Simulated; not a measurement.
# N2Zn2Li2, PBE: a self-consistent calculation at fixed positions

Program: an electronic-structure code (development build), plane waves with its own PAW datasets. The cell is disordered. It was generated, and needn't be a real material.

## Input

Lengths are in Å, energies in eV and positions fractional. Keys for the starting density, mixing and convergence are left out.

```yaml
crystal:
  lattice:
    - [4.655787, 0.453853, -0.358861]
    - [-0.507685, 3.798461, -0.54131]
    - [0.566268, 0.10074, 3.207861]
  atoms:
    - { symbol: "N", position: [0.427675, 0.194732, 0.791642] }
    - { symbol: "N", position: [0.021955, 0.981923, 0.769984] }
    - { symbol: Zn, position: [0.328582, 0.737398, 0.981749] }
    - { symbol: Zn, position: [0.790765, 0.46573, 0.844475] }
    - { symbol: Li, position: [0.720837, 0.001764, 0.278131] }
    - { symbol: Li, position: [0.171278, 0.279251, 0.334006] }
kpoints:
  mp_grid: { grid: [4, 5, 6], shift: [0.0, 0.0, 0.0] }
magnetization:
  spin_polarized: false
scf:
  occupations: { method: fermi_dirac, width: 0.0627 }
  lower_state_search: "off"
hamiltonian:
  pseudopotentials: { kind: paw }
  xc: pbe
basis:
  ecutwfc: 420
```

## Result

- Free energy: -7812.7301 eV per cell, -1302.1217 eV per atom (its zero depends on the PAW datasets)
- Energy extrapolated to zero smearing: -7812.7233 eV per cell
- Valence electrons: 40
- k-points at the start of the run: 62
- Spin: not polarised

Electrons near each atom are the smooth valence density's integral over a sphere (radii in Å: N 1.02, Zn 1.40, Li 1.40). The spheres may overlap, only waves up to 11 Å⁻¹ are summed, and the values aren't ionic charges.

| Atom | Electrons |
|---|---|
| N 1 | 4.77 |
| N 2 | 4.73 |
| Zn 3 | 11.82 |
| Zn 4 | 11.65 |
| Li 5 | 3.55 |
| Li 6 | 3.80 |

Long-wave Fourier components of the smooth valence density, as the integral over the cell of the density times exp(-iG·r), in electrons:

| h k l | d, Å | Re | Im |
|---|---|---|---|
| 1 0 0 | 4.668 | -1.16 | -1.31 |
| 0 1 0 | 3.837 | -2.83 | 1.91 |
| 0 0 1 | 3.216 | 13.6 | 11.5 |
| 1 -1 0 | 2.981 | -5.96 | -4.13 |
| 1 1 0 | 2.947 | 6.11 | -8.05 |
| 1 0 1 | 2.778 | -6.91 | -1.39 |
| 0 1 -1 | 2.637 | -5.78 | 10.9 |
| 1 0 -1 | 2.535 | 0.20 | -3.54 |
| 1 -1 1 | 2.388 | 2.45 | -2.67 |
| 2 0 0 | 2.334 | -8.42 | 8.91 |
| 0 1 1 | 2.322 | -3.05 | 2.63 |
| 1 1 -1 | 2.214 | 1.22 | -9.01 |
| 1 1 1 | 2.134 | 12.0 | -3.42 |
| 1 -1 -1 | 2.028 | -16.3 | 0.67 |

This state isn't known to be the ground state.
